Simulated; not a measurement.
# SrF6P, a composed functional: a self-consistent calculation at fixed positions

Program: an electronic-structure code (development build), plane waves with its own PAW datasets. The cell is a known structure type with other elements put in, at an estimated volume. It was generated, and needn't be a real material.

## Input

Lengths are in Å, energies in eV and positions fractional. Keys for the starting density, mixing and convergence are left out.

```yaml
crystal:
  lattice:
    - [3.648262, 2.106324, 2.348015]
    - [-3.648262, 2.106324, 2.348015]
    - [0.0, -4.212647, 2.348015]
  atoms:
    - { symbol: Sr, position: [0.5, 0.5, 0.5] }
    - { symbol: F, position: [0.263, 0.888, 0.263] }
    - { symbol: F, position: [0.263, 0.263, 0.888] }
    - { symbol: F, position: [0.888, 0.263, 0.263] }
    - { symbol: F, position: [0.737, 0.112, 0.737] }
    - { symbol: F, position: [0.112, 0.737, 0.737] }
    - { symbol: F, position: [0.737, 0.737, 0.112] }
    - { symbol: P, position: [0.0, 0.0, 0.0] }
kpoints:
  mp_grid: { grid: [4, 4, 4], shift: [0.5, 0.5, 0.5] }
magnetization:
  spin_polarized: false
scf:
  occupations: { method: fermi_dirac }
  lower_state_search: "off"
hamiltonian:
  pseudopotentials: { kind: paw }
  xc: { exchange: { rpbe: 0.38, rpw86: 0.62 }, correlation: pbesol }
total_charge: -1
basis:
  ecutwfc: 420
```

## Result

- Free energy: -9232.4837 eV per cell, -1154.0605 eV per atom (its zero depends on the PAW datasets)
- Energy extrapolated to zero smearing: -9232.4837 eV per cell
- Valence electrons: 58
- k-points at the start of the run: 10
- Spin: not polarised

Electrons near each atom are the smooth valence density's integral over a sphere (radii in Å: Sr 1.40, F 0.96, P 1.39). The spheres may overlap, only waves up to 11 Å⁻¹ are summed, and the values aren't ionic charges.

| Atom | Electrons |
|---|---|
| Sr 1 | 7.96 |
| F 2 | 6.76 |
| F 3 | 6.76 |
| F 4 | 6.76 |
| F 5 | 6.76 |
| F 6 | 6.76 |
| F 7 | 6.76 |
| P 8 | 6.03 |

Long-wave Fourier components of the smooth valence density, as its integral over the cell times exp(-iG·r), in electrons:

| h k l | d, Å | Re | Im |
|---|---|---|---|
| 0 0 1 | 4.704 | 3.91 | 0.00 |
| 1 0 0 | 4.704 | 3.91 | 0.00 |
| 0 1 0 | 4.704 | 3.91 | 0.00 |
| 1 -1 0 | 3.648 | 2.76 | 0.00 |
| 0 1 -1 | 3.648 | 2.76 | 0.00 |
| 1 0 -1 | 3.648 | 2.76 | 0.00 |
| 0 1 1 | 3.076 | 8.39 | 0.00 |
| 1 0 1 | 3.076 | 8.39 | 0.00 |
| 1 1 0 | 3.076 | 8.39 | 0.00 |
| 1 -1 1 | 2.883 | 6.50 | 0.00 |
| 1 -1 -1 | 2.883 | 6.50 | 0.00 |
| 1 1 -1 | 2.883 | 6.50 | 0.00 |
| 0 0 2 | 2.352 | -12.8 | 0.00 |
| 2 0 0 | 2.352 | -12.8 | 0.00 |

This state isn't known to be the ground state.
